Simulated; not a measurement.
# Si3O6, r2SCAN: a self-consistent calculation at fixed positions

Program: an electronic-structure code (development build), plane waves with its own PAW datasets. The cell matches entry 1011097 of the Crystallography Open Database, at 0.995 times its volume per atom.

## Input

Lengths are in Å, energies in eV and positions fractional. Keys for the starting density, mixing and convergence are left out.

```yaml
crystal:
  lattice:
    - [4.90515187, 0.0, 0.0]
    - [-2.45257593, 4.24798332, 0.0]
    - [0.0, 0.0, 5.39536754]
  atoms:
    - { symbol: Si, position: [0.465, 0.0, 0.3333] }
    - { symbol: Si, position: [0.0, 0.465, 0.66663] }
    - { symbol: Si, position: [0.535, 0.535, 0.99997] }
    - { symbol: O, position: [0.417, 0.278, 0.222] }
    - { symbol: O, position: [0.722, 0.139, 0.55533] }
    - { symbol: O, position: [0.861, 0.583, 0.88867] }
    - { symbol: O, position: [0.278, 0.417, 0.778] }
    - { symbol: O, position: [0.139, 0.722, 0.44467] }
    - { symbol: O, position: [0.583, 0.861, 0.11133] }
kpoints:
  mp_grid: { grid: [4, 4, 4], shift: [0.0, 0.0, 0.5] }
magnetization:
  spin_polarized: false
scf:
  occupations: { method: gaussian, width: 0.0234 }
  lower_state_search: "off"
hamiltonian:
  pseudopotentials: { kind: paw }
  xc: r2scan
basis:
  ecutwfc: 500
```

## Result

- Free energy: -5340.2711 eV per cell, -593.3635 eV per atom (its zero depends on the PAW datasets)
- Energy extrapolated to zero smearing: -5340.2711 eV per cell
- Valence electrons: 48
- k-points at the start of the run: 12
- Spin: not polarised

Electrons near each atom are the smooth valence density's integral over a sphere (radii in Å: Si 1.40, O 0.95). The spheres may overlap, only waves up to 11 Å⁻¹ are summed, and the values aren't ionic charges.

| Atom | Electrons |
|---|---|
| Si 1 | 7.32 |
| Si 2 | 7.32 |
| Si 3 | 7.32 |
| O 4 | 6.02 |
| O 5 | 6.02 |
| O 6 | 6.02 |
| O 7 | 6.02 |
| O 8 | 6.02 |
| O 9 | 6.02 |

Long-wave Fourier components of the smooth valence density, as its integral over the cell times exp(-iG·r), in electrons:

| h k l | d, Å | Re | Im |
|---|---|---|---|
| 1 -1 0 | 4.248 | -5.89 | 0.00 |
| 0 1 0 | 4.248 | -5.89 | 0.00 |
| 1 0 0 | 4.248 | -5.89 | 0.00 |
| 0 1 1 | 3.338 | -3.34 | -5.78 |
| 0 1 -1 | 3.338 | -6.56 | 11.4 |
| 1 0 1 | 3.338 | -6.56 | 11.4 |
| 1 0 -1 | 3.338 | -3.34 | -5.78 |
| 1 -1 1 | 3.338 | 6.68 | 0.00 |
| 1 -1 -1 | 3.338 | 13.1 | 0.00 |
| 1 1 0 | 2.453 | -5.26 | 10.3 |
| 1 -2 0 | 2.453 | -5.26 | 10.3 |
| 2 -1 0 | 2.453 | -5.26 | -10.3 |
| 0 1 2 | 2.277 | 0.73 | -1.26 |
| 0 1 -2 | 2.277 | 8.25 | 14.3 |

This state isn't known to be the ground state.
